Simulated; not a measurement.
# PtCdC6N6, a composed functional: a self-consistent calculation at fixed positions

Program: an electronic-structure code (development build), plane waves with its own PAW datasets. The cell is strained, with displaced atoms. It was generated, and needn't be a real material.

## Input

Lengths are in Å, energies in eV and positions fractional. Keys for the starting density, mixing and convergence are left out.

```yaml
crystal:
  lattice:
    - [-0.03534581, 5.4125657, 5.35418124]
    - [5.29009894, 0.04420553, 5.2746299]
    - [5.39506914, 5.43798456, -0.06076468]
  atoms:
    - { symbol: Pt, position: [0.99897827, 0.99593596, 0.00152653] }
    - { symbol: Cd, position: [0.49970941, 0.49910751, 0.50860472] }
    - { symbol: C, position: [0.81451657, 0.17630037, 0.18669383] }
    - { symbol: C, position: [0.18654979, 0.81190107, 0.18468225] }
    - { symbol: C, position: [0.18657576, 0.82011164, 0.80605215] }
    - { symbol: C, position: [0.81904392, 0.17790408, 0.81827813] }
    - { symbol: C, position: [0.18845193, 0.17643835, 0.8169414] }
    - { symbol: C, position: [0.81345643, 0.81616289, 0.19042905] }
    - { symbol: "N", position: [0.71429776, 0.28472214, 0.28854068] }
    - { symbol: "N", position: [0.28465619, 0.71792721, 0.28799482] }
    - { symbol: "N", position: [0.28701604, 0.71627366, 0.71287692] }
    - { symbol: "N", position: [0.71668485, 0.27575803, 0.70873384] }
    - { symbol: "N", position: [0.27862176, 0.28896396, 0.71741336] }
    - { symbol: "N", position: [0.71767663, 0.71065155, 0.2857783] }
kpoints:
  mp_grid: { grid: [3, 3, 3], shift: [0.0, 0.0, 0.0] }
magnetization:
  spin_polarized: false
scf:
  occupations: { method: fermi_dirac }
  lower_state_search: "off"
hamiltonian:
  pseudopotentials: { kind: paw }
  xc: { exchange: slater, correlation: lyp }
basis:
  ecutwfc: 420
```

## Result

- Free energy: -23824.6550 eV per cell, -1701.7611 eV per atom (its zero depends on the PAW datasets)
- Energy extrapolated to zero smearing: -23824.6550 eV per cell
- Valence electrons: 92
- k-points at the start of the run: 14
- Spin: not polarised

Electrons near each atom are the smooth valence density's integral over a sphere (radii in Å: Pt 1.40, Cd 1.40, C 1.06, N 1.02). The spheres may overlap, only waves up to 11 Å⁻¹ are summed, and the values aren't ionic charges.

| Atom | Electrons |
|---|---|
| Pt 1 | 18.06 |
| Cd 2 | 18.75 |
| C 3 | 4.84 |
| C 4 | 4.95 |
| C 5 | 5.11 |
| C 6 | 4.74 |
| C 7 | 5.00 |
| C 8 | 5.06 |
| N 9 | 5.35 |
| N 10 | 5.45 |
| N 11 | 5.56 |
| N 12 | 5.31 |
| N 13 | 5.47 |
| N 14 | 5.50 |

Long-wave Fourier components of the smooth valence density, as its integral over the cell times exp(-iG·r), in electrons:

| h k l | d, Å | Re | Im |
|---|---|---|---|
| 0 0 1 | 6.273 | -0.60 | 0.77 |
| 1 0 0 | 6.234 | 0.10 | -0.02 |
| 1 1 1 | 6.178 | -0.37 | 1.19 |
| 0 1 0 | 6.111 | 0.59 | 0.47 |
| 1 0 1 | 5.403 | 50.8 | -1.00 |
| 0 1 1 | 5.359 | 50.6 | -0.34 |
| 1 1 0 | 5.343 | 50.5 | 0.65 |
| 1 0 -1 | 3.834 | 19.5 | 0.78 |
| 1 1 2 | 3.830 | 20.2 | -1.90 |
| 2 1 1 | 3.806 | 19.9 | -0.46 |
| 0 1 -1 | 3.792 | 19.9 | 0.85 |
| 1 -1 0 | 3.780 | 19.8 | 0.03 |
| 1 2 1 | 3.735 | 20.0 | 0.41 |
| 1 0 2 | 3.268 | -2.34 | 1.66 |

This state isn't known to be the ground state.
